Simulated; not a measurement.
# EuReO6Ba2, PBE: a self-consistent calculation at fixed positions

Program: an electronic-structure code (development build), plane waves with its own PAW datasets. The cell matches entry 1534222 of the Crystallography Open Database, at 1.009 times its volume per atom.

## Input

Lengths are in Å, energies in eV and positions fractional. Keys for the starting density, mixing and convergence are left out.

```yaml
crystal:
  lattice:
    - [0.0, 4.231755, 4.231755]
    - [4.231755, 0.0, 4.231755]
    - [4.231755, 4.231755, 0.0]
  atoms:
    - { symbol: Eu, position: [0.5, 0.5, 0.5] }
    - { symbol: Re, position: [0.0, 0.0, 0.0] }
    - { symbol: O, position: [0.75, 0.25, 0.25] }
    - { symbol: O, position: [0.25, 0.75, 0.25] }
    - { symbol: O, position: [0.25, 0.75, 0.75] }
    - { symbol: O, position: [0.75, 0.25, 0.75] }
    - { symbol: O, position: [0.25, 0.25, 0.75] }
    - { symbol: O, position: [0.75, 0.75, 0.25] }
    - { symbol: Ba, position: [0.25, 0.25, 0.25] }
    - { symbol: Ba, position: [0.75, 0.75, 0.75] }
kpoints:
  mp_grid: { grid: [4, 4, 4], shift: [0.0, 0.0, 0.0] }
magnetization:
  spin_polarized: false
scf:
  occupations: { method: fermi_dirac }
  lower_state_search: "off"
hamiltonian:
  pseudopotentials: { kind: paw }
  xc: pbe
basis:
  ecutwfc: 420
```

## Result

- Free energy: -34941.1025 eV per cell, -3494.1102 eV per atom (its zero depends on the PAW datasets)
- Energy extrapolated to zero smearing: -34940.7514 eV per cell
- Valence electrons: 88
- k-points at the start of the run: 8
- Spin: not polarised

Electrons near each atom are the smooth valence density's integral over a sphere (radii in Å: Eu 1.40, Re 1.40, O 0.95, Ba 1.40). The spheres may overlap, only waves up to 11 Å⁻¹ are summed, and the values aren't ionic charges.

| Atom | Electrons |
|---|---|
| Eu 1 | 15.47 |
| Re 2 | 13.54 |
| O 3 | 5.65 |
| O 4 | 5.65 |
| O 5 | 5.65 |
| O 6 | 5.65 |
| O 7 | 5.65 |
| O 8 | 5.65 |
| Ba 9 | 7.36 |
| Ba 10 | 7.36 |

Long-wave Fourier components of the smooth valence density, as its integral over the cell times exp(-iG·r), in electrons:

| h k l | d, Å | Re | Im |
|---|---|---|---|
| 0 0 1 | 4.886 | -1.75 | 0.00 |
| 0 1 0 | 4.886 | -1.75 | 0.00 |
| 1 0 0 | 4.886 | -1.75 | 0.00 |
| 1 1 1 | 4.886 | -1.75 | 0.00 |
| 0 1 1 | 4.232 | 22.4 | 0.00 |
| 1 0 1 | 4.232 | 22.4 | 0.00 |
| 1 1 0 | 4.232 | 22.4 | 0.00 |
| 0 1 -1 | 2.992 | 15.4 | 0.00 |
| 1 0 -1 | 2.992 | 15.4 | 0.00 |
| 1 1 2 | 2.992 | 15.4 | 0.00 |
| 1 2 1 | 2.992 | 15.4 | 0.00 |
| 1 -1 0 | 2.992 | 15.4 | 0.00 |
| 2 1 1 | 2.992 | 15.4 | 0.00 |
| 0 1 2 | 2.552 | -1.45 | 0.00 |

This state isn't known to be the ground state.
